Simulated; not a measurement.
# LuPd2In, HSE06: a self-consistent calculation at fixed positions

Program: an electronic-structure code (development build), plane waves with its own PAW datasets. The cell is a known structure type with other elements put in, then strained and with its atoms displaced. It was generated, and needn't be a real material.

## Input

Lengths are in Å, energies in eV and positions fractional. Keys for the starting density, mixing and convergence are left out.

```yaml
crystal:
  lattice:
    - [0.014502, 3.26425, 3.429421]
    - [3.503136, 0.008855, 3.435068]
    - [3.534145, 3.300906, -0.022154]
  atoms:
    - { symbol: Lu, position: [0.451614, 0.542827, 0.442817] }
    - { symbol: Pd, position: [0.208876, 0.289861, 0.223506] }
    - { symbol: Pd, position: [0.663391, 0.684627, 0.748213] }
    - { symbol: In, position: [0.932545, 0.119588, 0.028138] }
kpoints:
  mp_grid: { grid: [3, 3, 3], shift: [0, 0, 0] }
magnetization:
  spin_polarized: false
scf:
  occupations: { method: fermi_dirac, width: 0.0337 }
hamiltonian:
  pseudopotentials: { kind: paw }
  xc: hse06
basis:
  ecutwfc: 420
```

## Result

The hybrid ran on the mesh above. Its free energy and density were then corrected to a 5×5×5 mesh, by adding the change that a PBE run showed between the two meshes.

- Free energy: -34286.5757 eV per cell, -8571.6439 eV per atom (its zero depends on the PAW datasets)
- Valence electrons: 74
- k-points at the start of the run: 14
- Spin: not polarised

Electrons near each atom are the smooth valence density's integral over a sphere (radii in Å: Lu 1.40, Pd 1.40, In 1.40). The spheres may overlap, only waves up to 11 Å⁻¹ are summed, and the values aren't ionic charges.

| Atom | Electrons |
|---|---|
| Lu 1 | 22.91 |
| Pd 2 | 17.41 |
| Pd 3 | 17.57 |
| In 4 | 11.80 |

Long-wave Fourier components of the smooth valence density, as its integral over the cell times exp(-iG·r), in electrons:

| h k l | d, Å | Re | Im |
|---|---|---|---|
| 0 0 1 | 3.969 | -7.07 | -8.37 |
| 1 1 1 | 3.934 | -0.95 | -6.15 |
| 0 1 0 | 3.921 | -21.1 | -1.82 |
| 1 0 0 | 3.911 | -13.9 | -3.62 |
| 0 1 1 | 3.511 | -1.31 | -9.49 |
| 1 1 0 | 3.443 | 6.11 | -12.8 |
| 1 0 1 | 3.278 | 0.02 | 1.33 |
| 1 0 -1 | 2.464 | 38.2 | 8.48 |
| 1 2 1 | 2.453 | 28.2 | 4.79 |
| 1 1 2 | 2.412 | 29.6 | 17.3 |
| 0 1 -1 | 2.384 | 34.1 | -12.0 |
| 1 -1 0 | 2.380 | 32.0 | 19.2 |
| 2 1 1 | 2.364 | 26.0 | 22.0 |
| 0 1 2 | 2.112 | -6.93 | -9.62 |

This state isn't known to be the ground state.
